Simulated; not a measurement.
# HfCo2Sn, a composed functional: a self-consistent calculation at fixed positions

Program: an electronic-structure code (development build), plane waves with its own PAW datasets. The cell is strained, with displaced atoms. It was generated, and needn't be a real material.

## Input

Lengths are in Å, energies in eV and positions fractional. Keys for the starting density, mixing and convergence are left out.

```yaml
crystal:
  lattice:
    - [0.102001, 3.241857, 3.125217]
    - [3.028958, 0.13492, 3.092298]
    - [3.090861, 3.270841, 0.073017]
  atoms:
    - { symbol: Hf, position: [0.992747, 0.995893, 0.011785], spin: 0.0 }
    - { symbol: Co, position: [0.308544, 0.198347, 0.260182], spin: 3.0 }
    - { symbol: Co, position: [0.771819, 0.741424, 0.749064], spin: -3.0 }
    - { symbol: Sn, position: [0.503665, 0.508007, 0.47101], spin: 0.0 }
kpoints:
  mp_grid: { grid: [5, 5, 5], shift: [0, 0, 0] }
magnetization:
  spin_polarized: true
scf:
  occupations: { method: fermi_dirac }
hamiltonian:
  pseudopotentials: { kind: paw }
  xc:
    exchange: pbe
    correlation: pbe
    exx: { coeff: 0.157, omega: 0.294 }
basis:
  ecutwfc: 420
```

## Result

- Free energy: -31999.0620 eV per cell, -7999.7655 eV per atom (its zero depends on the PAW datasets)
- Energy extrapolated to zero smearing: -31999.0544 eV per cell
- Valence electrons: 74
- k-points at the start of the run: 63
- Spin: collinear
- Total spin moment of the cell: about -2.0 μB

Electrons near each atom are the smooth valence density's integral over a sphere (radii in Å: Hf 1.40, Co 1.39, Sn 1.40). The spheres may overlap, only waves up to 11 Å⁻¹ are summed, and the values aren't ionic charges. The spin moments are the program's own, from other spheres that don't overlap.

| Atom | Electrons | Spin moment, μB |
|---|---|---|
| Hf 1 | 24.22 | 0.13 |
| Co 2 | 17.03 | -1.22 |
| Co 3 | 16.95 | -1.29 |
| Sn 4 | 12.65 | 0.00 |

Long-wave Fourier components of the smooth valence density, as the integral over the cell of the density times exp(-iG·r), in electrons:

| h k l | d, Å | Re | Im |
|---|---|---|---|
| 1 1 1 | 3.682 | 10.5 | -1.12 |
| 0 0 1 | 3.570 | 9.05 | -3.11 |
| 1 0 0 | 3.524 | 6.79 | 1.89 |
| 0 1 0 | 3.478 | 13.4 | 1.63 |
| 1 0 1 | 3.184 | 1.78 | 8.07 |
| 1 1 0 | 3.071 | 0.35 | 2.28 |
| 0 1 1 | 3.006 | 0.60 | -3.83 |
| 2 1 1 | 2.248 | 39.4 | -5.98 |
| 1 1 2 | 2.245 | 40.3 | -1.88 |
| 0 1 -1 | 2.174 | 38.6 | 4.39 |
| 1 2 1 | 2.161 | 39.1 | 2.62 |
| 1 0 -1 | 2.135 | 38.1 | -4.08 |
| 1 -1 0 | 2.131 | 36.2 | -7.97 |
| 2 1 2 | 1.953 | 4.01 | -0.58 |

This state isn't known to be the ground state.
